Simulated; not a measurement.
# Ta3Ge6, PBE: a self-consistent calculation at fixed positions

Program: an electronic-structure code (development build), plane waves with its own PAW datasets. The cell is a crystal's, with a point defect. It was generated, and needn't be a real material.

## Input

Lengths are in Å, energies in eV and positions fractional. Keys for the starting density, mixing and convergence are left out.

```yaml
crystal:
  lattice:
    - [2.447709, 4.260832, -0.007225]
    - [-2.458331, 4.266965, 0.024435]
    - [-0.048851, 0.015331, 7.583814]
  atoms:
    - { symbol: Ta, position: [0.487929, 0.49286, 0.509468] }
    - { symbol: Ge, position: [0.49943, 0.982099, 0.830412] }
    - { symbol: Ta, position: [0.982017, 0.487095, 0.17091] }
    - { symbol: Ta, position: [0.166212, 0.162576, 0.517996] }
    - { symbol: Ge, position: [0.853238, 0.305998, 0.8515] }
    - { symbol: Ge, position: [0.661632, 0.173929, 0.167554] }
    - { symbol: Ge, position: [0.835089, 0.832058, 0.492409] }
    - { symbol: Ge, position: [0.157895, 0.655852, 0.830709] }
    - { symbol: Ge, position: [0.333604, 0.823493, 0.172993] }
kpoints:
  mp_grid: { grid: [4, 4, 3], shift: [0.5, 0.5, 0.5] }
magnetization:
  spin_polarized: false
scf:
  occupations: { method: fermi_dirac }
  lower_state_search: "off"
hamiltonian:
  pseudopotentials: { kind: paw }
  xc: pbe
basis:
  ecutwfc: 420
```

## Result

- Free energy: -55564.9545 eV per cell, -6173.8838 eV per atom (its zero depends on the PAW datasets)
- Energy extrapolated to zero smearing: -55564.8625 eV per cell
- Valence electrons: 123
- k-points at the start of the run: 24
- Spin: not polarised

Electrons near each atom are the smooth valence density's integral over a sphere (radii in Å: Ta 1.40, Ge 1.40). The spheres may overlap, only waves up to 11 Å⁻¹ are summed, and the values aren't ionic charges.

| Atom | Electrons |
|---|---|
| Ta 1 | 11.14 |
| Ge 2 | 12.80 |
| Ta 3 | 11.10 |
| Ta 4 | 11.21 |
| Ge 5 | 12.99 |
| Ge 6 | 12.96 |
| Ge 7 | 13.06 |
| Ge 8 | 12.85 |
| Ge 9 | 12.96 |

Long-wave Fourier components of the smooth valence density, as its integral over the cell times exp(-iG·r), in electrons:

| h k l | d, Å | Re | Im |
|---|---|---|---|
| 0 0 1 | 7.583 | 2.39 | 1.59 |
| 1 1 0 | 4.264 | 1.53 | 1.06 |
| 0 1 0 | 4.257 | 3.63 | 1.13 |
| 1 0 0 | 4.248 | 0.34 | 1.60 |
| 0 0 2 | 3.792 | -3.72 | 1.74 |
| 0 1 1 | 3.733 | -0.36 | -4.29 |
| 1 1 1 | 3.723 | 2.72 | -8.43 |
| 1 0 -1 | 3.720 | -4.18 | -3.49 |
| 1 1 -1 | 3.710 | 3.59 | -1.02 |
| 1 0 1 | 3.692 | 1.38 | 3.00 |
| 0 1 -1 | 3.691 | -0.68 | -3.17 |
| 0 1 2 | 2.850 | -2.58 | -0.83 |
| 1 0 -2 | 2.842 | 5.86 | -0.87 |
| 1 1 2 | 2.839 | -3.25 | -0.93 |

This state isn't known to be the ground state.
